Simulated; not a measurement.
# Bi2Ge6Na2, r2SCAN with spin-orbit coupling: a self-consistent calculation at fixed positions

Program: an electronic-structure code (development build), plane waves with its own PAW datasets. The cell is a known structure type with other elements put in, at an estimated volume. It was generated, and needn't be a real material.

## Input

Lengths are in Å, energies in eV and positions fractional. Keys for the starting density, mixing and convergence are left out.

```yaml
crystal:
  lattice:
    - [3.087676, 5.348004, 0.0]
    - [-3.087676, 5.348004, 0.0]
    - [0.0, -3.565336, 5.911874]
  atoms:
    - { symbol: Bi, position: [0.3428, 0.3428, 0.0284] }
    - { symbol: Bi, position: [0.6572, 0.6572, 0.9716] }
    - { symbol: Ge, position: [0.5368, 0.943, 0.7767] }
    - { symbol: Ge, position: [0.2969, 0.5368, 0.7767] }
    - { symbol: Ge, position: [0.943, 0.2969, 0.7767] }
    - { symbol: Ge, position: [0.4632, 0.057, 0.2233] }
    - { symbol: Ge, position: [0.7031, 0.4632, 0.2233] }
    - { symbol: Ge, position: [0.057, 0.7031, 0.2233] }
    - { symbol: Na, position: [0.1446, 0.1446, 0.4338] }
    - { symbol: Na, position: [0.8554, 0.8554, 0.5662] }
kpoints:
  mp_grid: { grid: [4, 4, 3], shift: [0.0, 0.0, 0.0] }
magnetization:
  noncollinear: true
  spin_orbit: true
scf:
  occupations: { method: fermi_dirac, width: 0.0668 }
hamiltonian:
  pseudopotentials: { kind: paw_fr }
  xc: r2scan
basis:
  ecutwfc: 500
```

## Result

- Free energy: -53511.4363 eV per cell, -5351.1436 eV per atom (its zero depends on the PAW datasets)
- Energy extrapolated to zero smearing: -53511.4008 eV per cell
- Valence electrons: 132
- k-points at the start of the run: 26
- Spin: spinor wavefunctions, with every site's spin moment under 0.01 μB

Electrons near each atom are the smooth valence density's integral over a sphere (radii in Å: Bi 1.40, Ge 1.40, Na 1.40). The spheres may overlap, only waves up to 11 Å⁻¹ are summed, and the values aren't ionic charges.

| Atom | Electrons |
|---|---|
| Bi 1 | 13.90 |
| Bi 2 | 13.90 |
| Ge 3 | 13.36 |
| Ge 4 | 13.36 |
| Ge 5 | 13.36 |
| Ge 6 | 13.36 |
| Ge 7 | 13.36 |
| Ge 8 | 13.36 |
| Na 9 | 8.58 |
| Na 10 | 8.58 |

Long-wave Fourier components of the smooth valence density, as its integral over the cell times exp(-iG·r), in electrons:

| h k l | d, Å | Re | Im |
|---|---|---|---|
| 0 0 1 | 5.912 | 22.0 | 0.00 |
| 0 1 0 | 5.120 | -10.9 | 0.00 |
| 1 0 0 | 5.120 | -10.9 | 0.00 |
| 1 1 -1 | 5.120 | -10.9 | 0.00 |
| 0 1 -1 | 4.580 | -22.3 | 0.00 |
| 1 1 0 | 4.580 | -22.3 | 0.00 |
| 1 0 -1 | 4.580 | -22.3 | 0.00 |
| 0 1 1 | 3.413 | -18.0 | 0.00 |
| 1 0 1 | 3.413 | -18.0 | 0.00 |
| 1 1 -2 | 3.413 | -18.0 | 0.00 |
| 1 2 -1 | 3.088 | 2.60 | 0.00 |
| 1 -1 0 | 3.088 | 2.59 | 0.00 |
| 2 1 -1 | 3.088 | 2.60 | 0.00 |
| 0 1 -2 | 2.956 | -2.14 | 0.00 |

This state isn't known to be the ground state.
